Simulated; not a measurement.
# SnW2B2, PBEsol: a self-consistent calculation at fixed positions

Program: an electronic-structure code (development build), plane waves with its own PAW datasets. The cell is a known structure type with other elements put in, at an estimated volume. It was generated, and needn't be a real material.

## Input

Lengths are in Å, energies in eV and positions fractional. Keys for the starting density, mixing and convergence are left out.

```yaml
crystal:
  lattice:
    - [0.0, 0.0, 3.41912433]
    - [3.80709847, -2.45591526, 1.70956167]
    - [3.80709847, 2.45591526, -1.70956167]
  atoms:
    - { symbol: Sn, position: [0.0, 0.0, 0.0] }
    - { symbol: W, position: [0.5, 0.705, 0.705] }
    - { symbol: W, position: [0.5, 0.295, 0.295] }
    - { symbol: B, position: [0.8, 0.7, 0.3] }
    - { symbol: B, position: [0.2, 0.3, 0.7] }
kpoints:
  mp_grid: { grid: [6, 4, 4], shift: [0.5, 0.0, 0.0] }
magnetization:
  spin_polarized: false
scf:
  occupations: { method: fermi_dirac, width: 0.0445 }
  lower_state_search: "off"
hamiltonian:
  pseudopotentials: { kind: paw }
  xc: pbesol
basis:
  ecutwfc: 420
```

## Result

- Free energy: -26764.6766 eV per cell, -5352.9353 eV per atom (its zero depends on the PAW datasets)
- Energy extrapolated to zero smearing: -26764.6657 eV per cell
- Valence electrons: 48
- k-points at the start of the run: 30
- Spin: not polarised

Electrons near each atom are the smooth valence density's integral over a sphere (radii in Å: Sn 1.40, W 1.40, B 1.15). The spheres may overlap, only waves up to 11 Å⁻¹ are summed, and the values aren't ionic charges.

| Atom | Electrons |
|---|---|
| Sn 1 | 12.94 |
| W 2 | 12.45 |
| W 3 | 12.45 |
| B 4 | 2.93 |
| B 5 | 2.93 |

Long-wave Fourier components of the smooth valence density, as its integral over the cell times exp(-iG·r), in electrons:

| h k l | d, Å | Re | Im |
|---|---|---|---|
| 0 0 1 | 4.128 | 3.52 | 0.00 |
| 0 1 0 | 4.128 | 3.52 | 0.00 |
| 0 1 1 | 3.807 | -2.19 | 0.00 |
| 1 0 -1 | 3.119 | 9.79 | 0.00 |
| 1 1 0 | 3.119 | 9.79 | 0.00 |
| 1 1 -1 | 2.806 | -5.11 | 0.00 |
| 1 0 0 | 2.806 | -5.11 | 0.00 |
| 0 1 -1 | 2.456 | 16.4 | 0.00 |
| 1 0 -2 | 2.259 | 14.8 | 0.00 |
| 1 1 1 | 2.259 | 14.8 | 0.00 |
| 1 2 0 | 2.259 | 14.8 | 0.00 |
| 1 -1 -1 | 2.259 | 14.8 | 0.00 |
| 0 1 2 | 2.255 | 12.9 | 0.00 |
| 0 2 1 | 2.255 | 12.9 | 0.00 |

This state isn't known to be the ground state.
